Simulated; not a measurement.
# Bi2Rb2S4, PBE: a self-consistent calculation at fixed positions

Program: an electronic-structure code (development build), plane waves with its own PAW datasets. The cell is a known structure type with other elements put in, then strained and with its atoms displaced. It was generated, and needn't be a real material.

## Input

Lengths are in Å, energies in eV and positions fractional. Keys for the starting density, mixing and convergence are left out.

```yaml
crystal:
  lattice:
    - [3.654583, 6.039424, -0.062932]
    - [3.697262, -6.06583, 0.041276]
    - [2.115236, 0.037588, -5.219363]
  atoms:
    - { symbol: Bi, position: [0.958117, 0.961502, 0.785655] }
    - { symbol: Bi, position: [0.0271, 0.00269, 0.279098] }
    - { symbol: Rb, position: [0.292325, 0.620158, 0.761713] }
    - { symbol: Rb, position: [0.636811, 0.335908, 0.235811] }
    - { symbol: S, position: [0.315772, 0.107381, 0.880937] }
    - { symbol: S, position: [0.936832, 0.721121, 0.537239] }
    - { symbol: S, position: [0.702096, 0.943775, 0.055358] }
    - { symbol: S, position: [0.090495, 0.301001, 0.431719] }
kpoints:
  mp_grid: { grid: [3, 3, 4], shift: [0.0, 0.5, 0.5] }
magnetization:
  spin_polarized: false
scf:
  occupations: { method: fermi_dirac }
  lower_state_search: "off"
hamiltonian:
  pseudopotentials: { kind: paw }
  xc: pbe
basis:
  ecutwfc: 420
```

## Result

- Free energy: -34928.5799 eV per cell, -4366.0725 eV per atom (its zero depends on the PAW datasets)
- Energy extrapolated to zero smearing: -34928.5736 eV per cell
- Valence electrons: 72
- k-points at the start of the run: 18
- Spin: not polarised

Electrons near each atom are the smooth valence density's integral over a sphere (radii in Å: Bi 1.40, Rb 1.40, S 1.32). The spheres may overlap, only waves up to 11 Å⁻¹ are summed, and the values aren't ionic charges.

| Atom | Electrons |
|---|---|
| Bi 1 | 13.65 |
| Bi 2 | 13.75 |
| Rb 3 | 7.46 |
| Rb 4 | 7.46 |
| S 5 | 5.49 |
| S 6 | 6.12 |
| S 7 | 5.81 |
| S 8 | 5.54 |

Long-wave Fourier components of the smooth valence density, as the integral over the cell of the density times exp(-iG·r), in electrons:

| h k l | d, Å | Re | Im |
|---|---|---|---|
| 1 -1 0 | 6.052 | 22.9 | -1.97 |
| 0 1 0 | 5.965 | 21.7 | 0.24 |
| 1 0 0 | 5.899 | 22.8 | -0.94 |
| 0 0 1 | 5.213 | 0.66 | 0.65 |
| 1 0 1 | 4.786 | -1.12 | 3.19 |
| 0 1 1 | 4.761 | -4.34 | -0.88 |
| 1 -1 1 | 3.984 | -6.12 | 0.95 |
| 1 -1 -1 | 3.916 | 4.73 | 1.84 |
| 1 1 1 | 3.524 | -6.38 | -0.27 |
| 1 -2 0 | 3.491 | 24.6 | -2.95 |
| 2 -1 0 | 3.451 | 24.4 | 1.77 |
| 0 1 -1 | 3.416 | 16.1 | -0.02 |
| 1 1 0 | 3.402 | 16.3 | 7.85 |
| 1 0 -1 | 3.382 | -14.0 | 1.26 |

This state isn't known to be the ground state.
